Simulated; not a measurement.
# B6Si, r2SCAN: a self-consistent calculation at fixed positions

Program: an electronic-structure code (development build), plane waves with its own PAW datasets. The cell is strained, with displaced atoms. It was generated, and needn't be a real material.

## Input

Lengths are in Å, energies in eV and positions fractional. Keys for the starting density, mixing and convergence are left out.

```yaml
crystal:
  lattice:
    - [4.098069, -0.037117, -0.033491]
    - [-0.037117, 3.864952, 0.00965]
    - [-0.033491, 0.00965, 4.012006]
  atoms:
    - { symbol: B, position: [0.226619, 0.521919, 0.46673] }
    - { symbol: B, position: [0.493392, 0.162035, 0.484948] }
    - { symbol: B, position: [0.819415, 0.533852, 0.531187] }
    - { symbol: B, position: [0.52444, 0.761574, 0.510439] }
    - { symbol: B, position: [0.495459, 0.516254, 0.260734] }
    - { symbol: B, position: [0.529473, 0.468637, 0.792299] }
    - { symbol: Si, position: [0.011748, 0.009257, 0.973435] }
kpoints:
  mp_grid: { grid: [5, 5, 5], shift: [0.5, 0.0, 0.5] }
magnetization:
  spin_polarized: false
scf:
  occupations: { method: cold, width: 0.0125 }
  lower_state_search: "off"
hamiltonian:
  pseudopotentials: { kind: paw }
  xc: r2scan
basis:
  ecutwfc: 500
```

## Result

- Free energy: -1570.3746 eV per cell, -224.3392 eV per atom (its zero depends on the PAW datasets)
- Energy extrapolated to zero smearing: -1570.3746 eV per cell
- Valence electrons: 22
- k-points at the start of the run: 63
- Spin: not polarised

Electrons near each atom are the smooth valence density's integral over a sphere (radii in Å: B 1.15, Si 1.40). The spheres may overlap, only waves up to 11 Å⁻¹ are summed, and the values aren't ionic charges.

| Atom | Electrons |
|---|---|
| B 1 | 4.08 |
| B 2 | 3.64 |
| B 3 | 3.80 |
| B 4 | 4.77 |
| B 5 | 4.40 |
| B 6 | 3.66 |
| Si 7 | 2.56 |

Long-wave Fourier components of the smooth valence density, as its integral over the cell times exp(-iG·r), in electrons:

| h k l | d, Å | Re | Im |
|---|---|---|---|
| 1 0 0 | 4.097 | -5.25 | 0.24 |
| 0 0 1 | 4.012 | -5.81 | 0.08 |
| 0 1 0 | 3.864 | -4.88 | 0.78 |
| 1 0 -1 | 2.890 | 3.37 | -0.39 |
| 1 0 1 | 2.843 | 1.75 | 0.30 |
| 1 -1 0 | 2.838 | 2.13 | -0.03 |
| 0 1 1 | 2.790 | 2.37 | -0.68 |
| 1 1 0 | 2.785 | 1.52 | -0.17 |
| 0 1 -1 | 2.777 | 2.00 | -1.09 |
| 1 -1 -1 | 2.333 | 0.50 | -0.30 |
| 1 -1 1 | 2.301 | 1.84 | -0.45 |
| 1 1 -1 | 2.296 | 1.20 | 0.18 |
| 1 1 1 | 2.280 | 1.98 | -0.11 |
| 2 0 0 | 2.049 | 1.60 | -0.02 |

This state isn't known to be the ground state.
